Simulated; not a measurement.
# Tb2Cr2O8Cl, r2SCAN: a self-consistent calculation at fixed positions

Program: an electronic-structure code (development build), plane waves with its own PAW datasets. The cell is a crystal's, with a point defect. It was generated, and needn't be a real material.

## Input

Lengths are in Å, energies in eV and positions fractional. Keys for the starting density, mixing and convergence are left out.

```yaml
crystal:
  lattice:
    - [-3.771857, 3.657553, 3.467465]
    - [3.771204, -3.576892, 3.374834]
    - [3.883422, 3.688457, -3.375577]
  atoms:
    - { symbol: Tb, position: [0.990807, 0.998019, 0.98396] }
    - { symbol: Tb, position: [0.742079, 0.257166, 0.501013] }
    - { symbol: Cr, position: [0.508668, 0.494576, 0.002902] }
    - { symbol: Cr, position: [0.276796, 0.764818, 0.505276] }
    - { symbol: O, position: [0.520839, 0.326559, 0.168277] }
    - { symbol: O, position: [0.094158, 0.423837, 0.331744] }
    - { symbol: O, position: [0.165829, 0.331476, 0.796118] }
    - { symbol: O, position: [0.05458, 0.748425, 0.666715] }
    - { symbol: O, position: [0.216873, 0.900842, 0.320245] }
    - { symbol: O, position: [0.654519, 0.468477, 0.820199] }
    - { symbol: O, position: [0.612896, 0.932284, 0.699665] }
    - { symbol: O, position: [0.70344, 0.865403, 0.199167] }
    - { symbol: Cl, position: [0.26542, 0.71797, 5.0e-06] }
kpoints:
  mp_grid: { grid: [4, 4, 4], shift: [0.5, 0.5, 0.0] }
magnetization:
  spin_polarized: false
scf:
  occupations: { method: fermi_dirac }
  lower_state_search: standard
hamiltonian:
  pseudopotentials: { kind: paw }
  xc: r2scan
basis:
  ecutwfc: 500
```

## Result

- Free energy: -32305.0799 eV per cell, -2485.0061 eV per atom (its zero depends on the PAW datasets)
- Energy extrapolated to zero smearing: -32304.8865 eV per cell
- Valence electrons: 121
- k-points at the start of the run: 32
- Spin: not polarised

Electrons near each atom are the smooth valence density's integral over a sphere (radii in Å: Tb 1.40, Cr 1.40, O 0.95, Cl 1.28). The spheres may overlap, only waves up to 11 Å⁻¹ are summed, and the values aren't ionic charges.

| Atom | Electrons |
|---|---|
| Tb 1 | 16.60 |
| Tb 2 | 16.57 |
| Cr 3 | 15.44 |
| Cr 4 | 15.36 |
| O 5 | 5.73 |
| O 6 | 5.62 |
| O 7 | 5.67 |
| O 8 | 5.58 |
| O 9 | 5.72 |
| O 10 | 5.67 |
| O 11 | 5.72 |
| O 12 | 5.60 |
| Cl 13 | 6.33 |

Long-wave Fourier components of the smooth valence density, as its integral over the cell times exp(-iG·r), in electrons:

| h k l | d, Å | Re | Im |
|---|---|---|---|
| 0 0 1 | 5.378 | 4.34 | 2.32 |
| 1 -1 0 | 5.221 | -4.57 | -0.43 |
| 1 0 -1 | 5.102 | 0.91 | -4.77 |
| 0 1 0 | 5.098 | 0.53 | 3.36 |
| 1 0 0 | 5.067 | -0.18 | -1.02 |
| 0 1 -1 | 4.945 | -0.88 | 4.16 |
| 1 -1 -1 | 3.826 | 50.5 | -0.87 |
| 1 -1 1 | 3.671 | 48.4 | 1.78 |
| 1 1 -1 | 3.420 | 4.98 | 3.43 |
| 0 1 1 | 3.083 | -3.06 | -1.21 |
| 1 0 -2 | 3.057 | -6.79 | -9.22 |
| 1 0 1 | 3.034 | -4.70 | 2.74 |
| 2 -1 -1 | 3.024 | -9.33 | 0.15 |
| 1 -2 0 | 2.996 | -0.26 | 10.1 |

This state isn't known to be the ground state.
